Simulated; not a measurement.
# Bi4Si2As4, a composed functional: a self-consistent calculation at fixed positions

Program: an electronic-structure code (development build), plane waves with its own PAW datasets. The cell is a known structure type with other elements put in, then strained and with its atoms displaced. It was generated, and needn't be a real material.

## Input

Lengths are in Å, energies in eV and positions fractional. Keys for the starting density, mixing and convergence are left out.

```yaml
crystal:
  lattice:
    - [-0.078289, -0.050572, 5.696986]
    - [6.406314, -3.541043, 2.790359]
    - [6.469075, 3.511459, -2.966265]
  atoms:
    - { symbol: Bi, position: [0.338156, 0.018351, 0.692307] }
    - { symbol: Bi, position: [0.673526, 0.962368, 0.326527] }
    - { symbol: Bi, position: [0.227805, 0.648932, 0.040655] }
    - { symbol: Bi, position: [0.880663, 0.29163, 0.982416] }
    - { symbol: Si, position: [0.252692, 0.514085, 0.494919] }
    - { symbol: Si, position: [0.74322, 0.490127, 0.501653] }
    - { symbol: As, position: [0.3186, 0.752631, 0.432987] }
    - { symbol: As, position: [0.648761, 0.239461, 0.555995] }
    - { symbol: As, position: [0.152715, 0.439085, 0.737406] }
    - { symbol: As, position: [0.832437, 0.562541, 0.242899] }
kpoints:
  mp_grid: { grid: [4, 3, 3], shift: [0.0, 0.0, 0.0] }
magnetization:
  spin_polarized: false
scf:
  occupations: { method: methfessel_paxton, width: 0.0125 }
  lower_state_search: "off"
hamiltonian:
  pseudopotentials: { kind: paw }
  xc: { exchange: r2scan, correlation: pbesol }
basis:
  ecutwfc: 500
```

## Result

- Free energy: -70459.0333 eV per cell, -7045.9033 eV per atom (its zero depends on the PAW datasets)
- Energy extrapolated to zero smearing: -70459.0333 eV per cell
- Valence electrons: 128
- k-points at the start of the run: 19
- Spin: not polarised

Electrons near each atom are the smooth valence density's integral over a sphere (radii in Å: Bi 1.40, Si 1.40, As 1.40). The spheres may overlap, only waves up to 11 Å⁻¹ are summed, and the values aren't ionic charges.

| Atom | Electrons |
|---|---|
| Bi 1 | 12.63 |
| Bi 2 | 12.65 |
| Bi 3 | 12.65 |
| Bi 4 | 12.64 |
| Si 5 | 4.59 |
| Si 6 | 4.30 |
| As 7 | 14.61 |
| As 8 | 14.42 |
| As 9 | 14.51 |
| As 10 | 14.38 |

Long-wave Fourier components of the smooth valence density, as its integral over the cell times exp(-iG·r), in electrons:

| h k l | d, Å | Re | Im |
|---|---|---|---|
| 0 1 1 | 6.436 | 13.1 | 0.35 |
| 0 1 0 | 6.163 | -15.7 | -0.30 |
| 0 0 1 | 6.138 | -16.9 | -2.13 |
| 1 0 -1 | 5.261 | -1.21 | -2.40 |
| 1 1 0 | 5.156 | -0.09 | -0.62 |
| 1 1 -1 | 4.456 | 0.07 | -3.17 |
| 1 0 0 | 4.380 | -0.69 | -3.59 |
| 1 0 -2 | 3.696 | -1.19 | -1.08 |
| 0 2 1 | 3.666 | -12.9 | -3.24 |
| 1 -1 -1 | 3.663 | 6.75 | 8.99 |
| 0 1 2 | 3.650 | -14.2 | 1.79 |
| 1 2 0 | 3.632 | 1.56 | 1.00 |
| 1 1 1 | 3.581 | -3.55 | -8.52 |
| 0 1 -1 | 3.501 | -34.4 | -3.45 |

This state isn't known to be the ground state.
